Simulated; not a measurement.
# VLiO2, PBE: a self-consistent calculation at fixed positions

Program: an electronic-structure code (development build), plane waves with its own PAW datasets. The cell is a known structure type with other elements put in, at an estimated volume. It was generated, and needn't be a real material.

## Input

Lengths are in Å, energies in eV and positions fractional. Keys for the starting density, mixing and convergence are left out.

```yaml
crystal:
  lattice:
    - [3.05519735, 0.0, 0.0]
    - [-1.52759817, 2.64588139, 0.0]
    - [-1.52759817, 0.88196013, 4.82222427]
  atoms:
    - { symbol: V, position: [0.0, 0.0, 0.0], spin: 2, spin_axis: [1.0, 0.0, 0.0] }
    - { symbol: Li, position: [0.5, 0.5, 0.5] }
    - { symbol: O, position: [0.25, 0.75, 0.75] }
    - { symbol: O, position: [0.75, 0.25, 0.25] }
kpoints:
  mp_grid: { grid: [7, 7, 4], shift: [0.5, 0.5, 0.0] }
magnetization:
  noncollinear: true
  spin_orbit: false
  spin_spiral: { q: [0.218, -0.442, 0.169] }
scf:
  occupations: { method: fermi_dirac }
hamiltonian:
  pseudopotentials: { kind: paw }
  xc: pbe
basis:
  ecutwfc: 420
```

## Result

- Free energy: -4255.5568 eV per cell, -1063.8892 eV per atom (its zero depends on the PAW datasets)
- Energy extrapolated to zero smearing: -4255.5150 eV per cell
- Valence electrons: 28
- k-points at the start of the run: 99
- Spin: spinor wavefunctions

Electrons near each atom are the smooth valence density's integral over a sphere (radii in Å: V 1.40, Li 1.40, O 0.95). The spheres may overlap, only waves up to 11 Å⁻¹ are summed, and the values aren't ionic charges. The spin moments are the program's own, under a smooth weight round each atom that overlaps its neighbours', so an atom can show some of a neighbour's spin and they needn't add up to the total. Each is in the spiral's frame at its atom.

| Atom | Electrons | Spin moment (x, y, z), μB |
|---|---|---|
| V 1 | 12.27 | 1.52, 0.00, 0.00 |
| Li 2 | 3.26 | 0.00, 0.00, 0.00 |
| O 3 | 5.65 | 0.05, 0.03, 0.00 |
| O 4 | 5.65 | 0.05, -0.03, 0.00 |

Long-wave Fourier components of the smooth valence density, as its integral over the cell times exp(-iG·r), in electrons:

| h k l | d, Å | Re | Im |
|---|---|---|---|
| 0 0 1 | 4.822 | 8.17 | 0.00 |
| 1 0 0 | 2.603 | 5.69 | 0.00 |
| 1 -1 -1 | 2.603 | 5.68 | 0.00 |
| 0 1 0 | 2.603 | 5.68 | 0.00 |
| 1 -1 0 | 2.485 | 1.07 | 0.00 |
| 0 1 1 | 2.485 | 1.07 | 0.00 |
| 1 0 -1 | 2.485 | 1.07 | 0.00 |
| 0 0 2 | 2.411 | 1.11 | 0.00 |
| 0 1 -1 | 2.135 | 14.3 | 0.00 |
| 1 0 1 | 2.135 | 14.3 | 0.00 |
| 1 -1 -2 | 2.135 | 14.3 | 0.00 |
| 0 1 2 | 1.953 | 4.12 | 0.00 |
| 1 0 -2 | 1.953 | 4.10 | 0.00 |
| 1 -1 1 | 1.953 | 4.11 | 0.00 |

This state isn't known to be the ground state.
